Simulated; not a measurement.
# Si4B2N4, r2SCAN: a self-consistent calculation at fixed positions

Program: an electronic-structure code (development build), plane waves with its own PAW datasets. The cell is a known structure type with other elements put in, then strained and with its atoms displaced. It was generated, and needn't be a real material.

## Input

Lengths are in Å, energies in eV and positions fractional. Keys for the starting density, mixing and convergence are left out.

```yaml
crystal:
  lattice:
    - [4.30541, 2.696195, 0.017123]
    - [4.311023, -2.705226, -0.01776]
    - [0.000349, -0.030783, -4.698802]
  atoms:
    - { symbol: Si, position: [0.338095, 0.04762, 0.712112] }
    - { symbol: Si, position: [0.665226, 0.991635, 0.227322] }
    - { symbol: Si, position: [0.965349, 0.647638, 0.774087] }
    - { symbol: Si, position: [0.008564, 0.346371, 0.202169] }
    - { symbol: B, position: [0.183843, 0.83057, 0.775603] }
    - { symbol: B, position: [0.803818, 0.211752, 0.272256] }
    - { symbol: "N", position: [0.364516, 0.120826, 0.348271] }
    - { symbol: "N", position: [0.658793, 0.909032, 0.863122] }
    - { symbol: "N", position: [0.933538, 0.631228, 0.375239] }
    - { symbol: "N", position: [0.10773, 0.325561, 0.891865] }
kpoints:
  mp_grid: { grid: [4, 4, 4], shift: [0.0, 0.5, 0.0] }
magnetization:
  spin_polarized: false
scf:
  occupations: { method: gaussian, width: 0.0336 }
  lower_state_search: "off"
hamiltonian:
  pseudopotentials: { kind: paw }
  xc: r2scan
basis:
  ecutwfc: 500
```

## Result

- Free energy: -4398.6730 eV per cell, -439.8673 eV per atom (its zero depends on the PAW datasets)
- Energy extrapolated to zero smearing: -4398.6714 eV per cell
- Valence electrons: 42
- k-points at the start of the run: 32
- Spin: not polarised

Electrons near each atom are the smooth valence density's integral over a sphere (radii in Å: Si 1.40, B 1.15, N 1.02). The spheres may overlap, only waves up to 11 Å⁻¹ are summed, and the values aren't ionic charges.

| Atom | Electrons |
|---|---|
| Si 1 | 6.35 |
| Si 2 | 6.38 |
| Si 3 | 6.31 |
| Si 4 | 7.18 |
| B 5 | 3.22 |
| B 6 | 3.65 |
| N 7 | 5.50 |
| N 8 | 5.53 |
| N 9 | 5.30 |
| N 10 | 5.76 |

Long-wave Fourier components of the smooth valence density, as its integral over the cell times exp(-iG·r), in electrons:

| h k l | d, Å | Re | Im |
|---|---|---|---|
| 0 0 1 | 4.699 | 1.44 | -0.78 |
| 0 1 0 | 4.581 | 5.31 | -2.27 |
| 1 0 0 | 4.572 | 5.97 | -0.05 |
| 1 1 0 | 4.308 | -16.9 | 0.99 |
| 0 1 1 | 3.298 | -4.04 | -0.26 |
| 1 0 -1 | 3.295 | -2.36 | 0.81 |
| 0 1 -1 | 3.262 | 4.89 | -2.56 |
| 1 0 1 | 3.259 | 3.38 | 0.77 |
| 1 1 1 | 3.176 | 0.12 | -0.64 |
| 1 1 -1 | 3.175 | -1.08 | -1.01 |
| 1 -1 0 | 2.700 | -3.67 | -0.01 |
| 1 2 0 | 2.538 | -4.51 | 1.58 |
| 2 1 0 | 2.534 | -4.07 | 0.19 |
| 1 -1 -1 | 2.355 | 5.91 | 6.24 |

This state isn't known to be the ground state.
